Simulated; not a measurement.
# Li2La2Ti2O8, PBE: a self-consistent calculation at fixed positions

Program: an electronic-structure code (development build), plane waves with its own PAW datasets. The cell is a known structure type with other elements put in, at an estimated volume. It was generated, and needn't be a real material.

## Input

Lengths are in Å, energies in eV and positions fractional. Keys for the starting density, mixing and convergence are left out.

```yaml
crystal:
  lattice:
    - [3.80570276, 0.0, 0.0]
    - [0.0, 3.80570276, 0.0]
    - [0.0, 0.0, 12.19150694]
  atoms:
    - { symbol: Li, position: [0.0, 0.0, 0.0] }
    - { symbol: Li, position: [0.5, 0.5, 0.0] }
    - { symbol: La, position: [0.0, 0.5, 0.3802] }
    - { symbol: La, position: [0.5, 0.0, 0.6198] }
    - { symbol: Ti, position: [0.0, 0.5, 0.795], spin: 1.0 }
    - { symbol: Ti, position: [0.5, 0.0, 0.205], spin: 1.0 }
    - { symbol: O, position: [0.0, 0.0, 0.757] }
    - { symbol: O, position: [0.5, 0.5, 0.757] }
    - { symbol: O, position: [0.5, 0.5, 0.243] }
    - { symbol: O, position: [0.0, 0.0, 0.243] }
    - { symbol: O, position: [0.0, 0.5, 0.582] }
    - { symbol: O, position: [0.5, 0.0, 0.418] }
    - { symbol: O, position: [0.0, 0.5, 0.941] }
    - { symbol: O, position: [0.5, 0.0, 0.059] }
kpoints:
  mp_grid: { grid: [5, 5, 2], shift: [0.0, 0.0, 0.0] }
magnetization:
  spin_polarized: true
scf:
  occupations: { method: fermi_dirac }
hamiltonian:
  pseudopotentials: { kind: paw }
  xc: pbe
total_charge: -2
basis:
  ecutwfc: 420
```

## Result

- Free energy: -22448.2338 eV per cell, -1603.4453 eV per atom (its zero depends on the PAW datasets)
- Energy extrapolated to zero smearing: -22448.1394 eV per cell
- Valence electrons: 102
- k-points at the start of the run: 12
- Spin: collinear, with every site's spin moment under 0.01 μB

Electrons near each atom are the smooth valence density's integral over a sphere (radii in Å: Li 1.40, La 1.40, Ti 1.40, O 0.95). The spheres may overlap, only waves up to 11 Å⁻¹ are summed, and the values aren't ionic charges.

| Atom | Electrons |
|---|---|
| Li 1 | 3.39 |
| Li 2 | 3.39 |
| La 3 | 8.36 |
| La 4 | 8.36 |
| Ti 5 | 12.33 |
| Ti 6 | 12.33 |
| O 7 | 5.79 |
| O 8 | 5.79 |
| O 9 | 5.79 |
| O 10 | 5.79 |
| O 11 | 5.64 |
| O 12 | 5.64 |
| O 13 | 5.80 |
| O 14 | 5.80 |

Long-wave Fourier components of the smooth valence density, as its integral over the cell times exp(-iG·r), in electrons:

| h k l | d, Å | Re | Im |
|---|---|---|---|
| 0 0 1 | 12.191 | -1.04 | 0.00 |
| 0 0 2 | 6.096 | -19.7 | 0.00 |
| 0 0 3 | 4.064 | 0.46 | 0.00 |
| 0 1 1 | 3.633 | 0.00 | -17.1 |
| 0 1 -1 | 3.633 | 0.00 | 17.1 |
| 1 0 1 | 3.633 | 0.00 | 17.1 |
| 1 0 -1 | 3.633 | 0.00 | -17.1 |
| 0 1 2 | 3.228 | 0.00 | -15.7 |
| 0 1 -2 | 3.228 | 0.00 | 15.7 |
| 1 0 2 | 3.228 | 0.00 | 15.7 |
| 1 0 -2 | 3.228 | 0.00 | -15.7 |
| 0 0 4 | 3.048 | 16.5 | 0.00 |
| 0 1 3 | 2.778 | 0.00 | -1.89 |
| 0 1 -3 | 2.778 | 0.00 | 1.89 |

This state isn't known to be the ground state.
